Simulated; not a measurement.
# SrKLi2S2, BLYP: a self-consistent calculation at fixed positions

Program: an electronic-structure code (development build), plane waves with its own PAW datasets. The cell is a crystal's, with a point defect. It was generated, and needn't be a real material.

## Input

Lengths are in Å, energies in eV and positions fractional. Keys for the starting density, mixing and convergence are left out.

```yaml
crystal:
  lattice:
    - [2.595123, 4.701582, -0.094559]
    - [-2.56992, 4.687031, -0.078149]
    - [-0.02695, -0.16376, 8.499519]
  atoms:
    - { symbol: Sr, position: [0.010127, 0.999384, 0.003129] }
    - { symbol: K, position: [0.019303, 0.000414, 0.497225] }
    - { symbol: Li, position: [0.660791, 0.663708, 0.238237] }
    - { symbol: Li, position: [0.364085, 0.326257, 0.755513] }
    - { symbol: S, position: [0.340958, 0.310692, 0.245715] }
    - { symbol: S, position: [0.648116, 0.697964, 0.753893] }
kpoints:
  mp_grid: { grid: [4, 4, 2], shift: [0.0, 0.0, 0.0] }
magnetization:
  spin_polarized: false
scf:
  occupations: { method: fermi_dirac, width: 0.1136 }
  lower_state_search: "off"
hamiltonian:
  pseudopotentials: { kind: paw }
  xc: blyp
basis:
  ecutwfc: 420
```

## Result

- Free energy: -7328.5763 eV per cell, -1221.4294 eV per atom (its zero depends on the PAW datasets)
- Energy extrapolated to zero smearing: -7328.5362 eV per cell
- Valence electrons: 37
- k-points at the start of the run: 20
- Spin: not polarised

Electrons near each atom are the smooth valence density's integral over a sphere (radii in Å: Sr 1.40, K 1.40, Li 1.40, S 1.32). The spheres may overlap, only waves up to 11 Å⁻¹ are summed, and the values aren't ionic charges.

| Atom | Electrons |
|---|---|
| Sr 1 | 7.90 |
| K 2 | 7.80 |
| Li 3 | 2.30 |
| Li 4 | 2.30 |
| S 5 | 5.10 |
| S 6 | 5.10 |

Long-wave Fourier components of the smooth valence density, as its integral over the cell times exp(-iG·r), in electrons:

| h k l | d, Å | Re | Im |
|---|---|---|---|
| 0 0 1 | 8.495 | 1.17 | -0.31 |
| 1 1 0 | 4.692 | 6.43 | -1.21 |
| 1 0 0 | 4.535 | 5.50 | -1.19 |
| 0 1 0 | 4.515 | 8.03 | 0.03 |
| 0 0 2 | 4.247 | 0.12 | -0.21 |
| 1 1 -1 | 4.174 | -3.25 | 0.35 |
| 1 1 1 | 4.043 | 2.47 | 0.34 |
| 1 0 -1 | 4.040 | 2.96 | 1.16 |
| 0 1 -1 | 4.008 | 3.56 | 0.00 |
| 0 1 1 | 3.966 | -4.30 | 0.19 |
| 1 0 1 | 3.962 | -3.70 | -0.28 |
| 1 1 -2 | 3.209 | 15.3 | -1.09 |
| 1 0 -2 | 3.137 | 15.3 | -1.03 |
| 0 1 -2 | 3.113 | 13.6 | -0.07 |

This state isn't known to be the ground state.
